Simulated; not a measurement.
# IAu, r2SCANh: a self-consistent calculation at fixed positions

Program: an electronic-structure code (development build), plane waves with its own PAW datasets. The cell is a known structure type with other elements put in, at an estimated volume. It was generated, and needn't be a real material.

## Input

Lengths are in Å, energies in eV and positions fractional. Keys for the starting density, mixing and convergence are left out.

```yaml
crystal:
  lattice:
    - [0.0, 3.195482, 3.195482]
    - [3.195482, 0.0, 3.195482]
    - [3.195482, 3.195482, 0.0]
  atoms:
    - { symbol: I, position: [0.25, 0.25, 0.25] }
    - { symbol: Au, position: [0.0, 0.0, 0.0] }
kpoints:
  mp_grid: { grid: [3, 3, 3], shift: [0, 0, 0] }
magnetization:
  spin_polarized: false
scf:
  occupations: { method: fermi_dirac }
hamiltonian:
  pseudopotentials: { kind: paw }
  xc: r2scanh
basis:
  ecutwfc: 500
```

## Result

The hybrid ran on the mesh above. Its free energy and density were then corrected to a 5×5×5 mesh, by adding the change that an r2SCAN run showed between the two meshes.

- Free energy: -20690.2233 eV per cell, -10345.1116 eV per atom (its zero depends on the PAW datasets)
- Valence electrons: 36
- k-points at the start of the run: 4
- Spin: not polarised

Electrons near each atom are the smooth valence density's integral over a sphere (radii in Å: I 1.40, Au 1.40). The spheres may overlap, only waves up to 11 Å⁻¹ are summed, and the values aren't ionic charges.

| Atom | Electrons |
|---|---|
| I 1 | 15.12 |
| Au 2 | 17.82 |

Long-wave Fourier components of the smooth valence density, as the integral over the cell of the density times exp(-iG·r), in electrons:

| h k l | d, Å | Re | Im |
|---|---|---|---|
| 0 0 1 | 3.690 | 13.7 | -11.7 |
| 0 1 0 | 3.690 | 13.7 | -11.7 |
| 1 0 0 | 3.690 | 13.7 | -11.7 |
| 1 1 1 | 3.690 | 13.7 | 11.7 |
| 0 1 1 | 3.196 | 1.78 | 0.00 |
| 1 0 1 | 3.196 | 1.78 | 0.00 |
| 1 1 0 | 3.196 | 1.78 | 0.00 |
| 0 1 -1 | 2.260 | 16.1 | 0.00 |
| 1 0 -1 | 2.260 | 16.1 | 0.00 |
| 1 1 2 | 2.260 | 16.1 | 0.00 |
| 1 -1 0 | 2.260 | 16.1 | 0.00 |
| 1 2 1 | 2.260 | 16.1 | 0.00 |
| 2 1 1 | 2.260 | 16.1 | 0.00 |
| 0 1 2 | 1.927 | 6.66 | 6.14 |

This state isn't known to be the ground state.
